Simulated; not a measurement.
# Er2Ag4Si4, PBE: a self-consistent calculation at fixed positions

Program: an electronic-structure code (development build), plane waves with its own PAW datasets. The cell is disordered. It was generated, and needn't be a real material.

## Input

Lengths are in Å, energies in eV and positions fractional. Keys for the starting density, mixing and convergence are left out.

```yaml
crystal:
  lattice:
    - [5.646158, -0.391427, 0.0815]
    - [1.201264, 5.615638, -0.649368]
    - [0.701784, 1.280679, 5.859564]
  atoms:
    - { symbol: Er, position: [0.702701, 0.173071, 0.775194] }
    - { symbol: Er, position: [0.490739, 0.703406, 0.733381] }
    - { symbol: Ag, position: [0.167084, 0.471855, 0.502518] }
    - { symbol: Ag, position: [0.277103, 0.350804, 0.078916] }
    - { symbol: Ag, position: [0.41177, 0.859496, 0.210068] }
    - { symbol: Ag, position: [0.638675, 0.409106, 0.313566] }
    - { symbol: Si, position: [0.951814, 0.6733, 0.176099] }
    - { symbol: Si, position: [0.971294, 0.732982, 0.792166] }
    - { symbol: Si, position: [0.154459, 0.042059, 0.886066] }
    - { symbol: Si, position: [0.868201, 0.999871, 0.366632] }
kpoints:
  mp_grid: { grid: [3, 3, 3], shift: [0.5, 0.0, 0.5] }
magnetization:
  spin_polarized: false
scf:
  occupations: { method: fermi_dirac }
  lower_state_search: "off"
hamiltonian:
  pseudopotentials: { kind: paw }
  xc: pbe
basis:
  ecutwfc: 420
```

## Result

- Free energy: -57075.9955 eV per cell, -5707.5996 eV per atom (its zero depends on the PAW datasets)
- Energy extrapolated to zero smearing: -57075.4427 eV per cell
- Valence electrons: 136
- k-points at the start of the run: 14
- Spin: not polarised

Electrons near each atom are the smooth valence density's integral over a sphere (radii in Å: Er 1.40, Ag 1.40, Si 1.40). The spheres may overlap, only waves up to 11 Å⁻¹ are summed, and the values aren't ionic charges.

| Atom | Electrons |
|---|---|
| Er 1 | 20.17 |
| Er 2 | 20.17 |
| Ag 3 | 18.18 |
| Ag 4 | 18.27 |
| Ag 5 | 18.08 |
| Ag 6 | 18.23 |
| Si 7 | 3.62 |
| Si 8 | 3.63 |
| Si 9 | 3.51 |
| Si 10 | 3.24 |

Long-wave Fourier components of the smooth valence density, as its integral over the cell times exp(-iG·r), in electrons:

| h k l | d, Å | Re | Im |
|---|---|---|---|
| 0 0 1 | 5.964 | -1.05 | -1.43 |
| 0 1 0 | 5.691 | -22.5 | -6.59 |
| 1 0 0 | 5.578 | -35.1 | -8.77 |
| 0 1 1 | 4.357 | 12.7 | 4.97 |
| 1 0 1 | 4.294 | -23.8 | -5.13 |
| 1 1 0 | 4.261 | 10.5 | 2.12 |
| 0 1 -1 | 3.913 | 18.7 | -14.7 |
| 1 0 -1 | 3.884 | 9.72 | -6.13 |
| 1 1 1 | 3.757 | -12.8 | 9.57 |
| 1 -1 0 | 3.753 | -13.7 | 26.2 |
| 1 1 -1 | 3.236 | 2.67 | -11.5 |
| 1 -1 -1 | 3.181 | 29.8 | 1.74 |
| 1 -1 1 | 3.172 | -13.0 | -10.2 |
| 0 0 2 | 2.982 | -29.8 | -4.58 |

This state isn't known to be the ground state.
